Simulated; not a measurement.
# Sc2O2Si2, PBE: a self-consistent calculation at fixed positions

Program: an electronic-structure code (development build), plane waves with its own PAW datasets. The cell is a known structure type with other elements put in, then strained and with its atoms displaced. It was generated, and needn't be a real material.

## Input

Lengths are in Å, energies in eV and positions fractional. Keys for the starting density, mixing and convergence are left out.

```yaml
crystal:
  lattice:
    - [-0.030841, 3.841893, 0.025058]
    - [3.749571, -0.030841, 0.01166]
    - [1.837946, 1.859493, -7.070439]
  atoms:
    - { symbol: Sc, position: [0.508646, 0.996348, 0.99989] }
    - { symbol: Sc, position: [0.997954, 0.503557, 0.010009] }
    - { symbol: O, position: [0.318245, 0.337164, 0.349199] }
    - { symbol: O, position: [0.673413, 0.669099, 0.652881] }
    - { symbol: Si, position: [0.131041, 0.127313, 0.756927] }
    - { symbol: Si, position: [0.866333, 0.87446, 0.245964] }
kpoints:
  mp_grid: { grid: [5, 5, 3], shift: [0.0, 0.0, 0.5] }
magnetization:
  spin_polarized: false
scf:
  occupations: { method: cold, width: 0.0171 }
  lower_state_search: "off"
hamiltonian:
  pseudopotentials: { kind: paw }
  xc: pbe
basis:
  ecutwfc: 420
```

## Result

- Free energy: -6668.6687 eV per cell, -1111.4448 eV per atom (its zero depends on the PAW datasets)
- Energy extrapolated to zero smearing: -6668.6686 eV per cell
- Valence electrons: 42
- k-points at the start of the run: 38
- Spin: not polarised

Electrons near each atom are the smooth valence density's integral over a sphere (radii in Å: Sc 1.40, O 0.95, Si 1.40). The spheres may overlap, only waves up to 11 Å⁻¹ are summed, and the values aren't ionic charges.

| Atom | Electrons |
|---|---|
| Sc 1 | 10.08 |
| Sc 2 | 10.14 |
| O 3 | 5.26 |
| O 4 | 5.26 |
| Si 5 | 2.99 |
| Si 6 | 3.05 |

Long-wave Fourier components of the smooth valence density, as its integral over the cell times exp(-iG·r), in electrons:

| h k l | d, Å | Re | Im |
|---|---|---|---|
| 0 0 1 | 7.088 | 13.0 | -0.57 |
| 1 0 0 | 3.720 | -1.98 | 0.42 |
| 1 0 1 | 3.695 | -2.09 | -0.07 |
| 0 1 0 | 3.630 | -2.60 | 0.43 |
| 0 1 1 | 3.619 | -1.59 | 0.86 |
| 0 0 2 | 3.544 | 8.43 | -0.83 |
| 1 0 -1 | 3.000 | 7.58 | 1.11 |
| 1 0 2 | 2.962 | 7.85 | -0.28 |
| 0 1 -1 | 2.946 | 7.71 | -0.22 |
| 0 1 2 | 2.928 | 7.73 | 0.80 |
| 1 -1 0 | 2.705 | -2.19 | 0.63 |
| 1 1 1 | 2.661 | -2.16 | 0.59 |
| 1 -1 -1 | 2.531 | -15.5 | -0.36 |
| 1 -1 1 | 2.523 | -14.5 | 0.41 |

This state isn't known to be the ground state.
